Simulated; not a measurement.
# NaSc2Se2RbS2, PBE with spin-orbit coupling: a self-consistent calculation at fixed positions

Program: an electronic-structure code (development build), plane waves with its own PAW datasets. The cell is a stack of two films. It was generated, and needn't be a real material.

## Input

Lengths are in Å, energies in eV and positions fractional. Keys for the starting density, mixing and convergence are left out.

```yaml
crystal:
  lattice:
    - [8.119075, -0.027198, -0.198515]
    - [-0.523038, -3.932059, 0.025835]
    - [-0.157396, -0.021261, 6.463768]
  atoms:
    - { symbol: Na, position: [0.589046, 0.973619, 0.410284] }
    - { symbol: Sc, position: [0.135175, 0.274122, 0.185645] }
    - { symbol: Se, position: [0.35863, 0.884011, 0.046447] }
    - { symbol: Se, position: [0.895964, 0.629621, 0.29934] }
    - { symbol: Rb, position: [0.054787, 0.455258, 0.736565] }
    - { symbol: Sc, position: [0.556232, 0.437297, 0.718824] }
    - { symbol: S, position: [0.341471, 0.950245, 0.678493] }
    - { symbol: S, position: [0.741359, 0.930548, 0.774015] }
kpoints:
  mp_grid: { grid: [3, 5, 3], shift: [0.5, 0.5, 0.5] }
magnetization:
  noncollinear: true
  spin_orbit: true
scf:
  occupations: { method: fermi_dirac }
hamiltonian:
  pseudopotentials: { kind: paw_fr }
  xc: pbe
basis:
  ecutwfc: 420
```

## Result

- Free energy: -21774.8567 eV per cell, -2721.8571 eV per atom (its zero depends on the PAW datasets)
- Energy extrapolated to zero smearing: -21774.8216 eV per cell
- Valence electrons: 84
- k-points at the start of the run: 23
- Spin: spinor wavefunctions, with every site's spin moment under 0.01 μB

Electrons near each atom are the smooth valence density's integral over a sphere (radii in Å: Na 1.40, Sc 1.40, Se 1.40, Rb 1.40, S 1.32). The spheres may overlap, only waves up to 11 Å⁻¹ are summed, and the values aren't ionic charges.

| Atom | Electrons |
|---|---|
| Na 1 | 8.41 |
| Sc 2 | 9.34 |
| Se 3 | 15.06 |
| Se 4 | 14.95 |
| Rb 5 | 7.54 |
| Sc 6 | 9.62 |
| S 7 | 5.43 |
| S 8 | 5.42 |

Long-wave Fourier components of the smooth valence density, as its integral over the cell times exp(-iG·r), in electrons:

| h k l | d, Å | Re | Im |
|---|---|---|---|
| 1 0 0 | 8.045 | -3.23 | -3.72 |
| 0 0 1 | 6.458 | 2.34 | -5.02 |
| 1 0 -1 | 5.157 | -1.10 | -2.84 |
| 1 0 1 | 4.923 | -2.41 | -30.6 |
| 2 0 0 | 4.022 | 7.60 | 5.29 |
| 0 1 0 | 3.934 | 1.64 | 9.83 |
| 1 -1 0 | 3.728 | -14.5 | -4.69 |
| 2 0 -1 | 3.490 | -17.6 | 8.56 |
| 0 1 1 | 3.370 | 11.7 | -1.06 |
| 1 1 0 | 3.368 | -23.6 | -10.3 |
| 0 1 -1 | 3.349 | -1.22 | 4.34 |
| 2 0 1 | 3.344 | 2.22 | 11.1 |
| 1 -1 -1 | 3.269 | -0.24 | -1.57 |
| 0 0 2 | 3.229 | -17.0 | -3.39 |

This state isn't known to be the ground state.
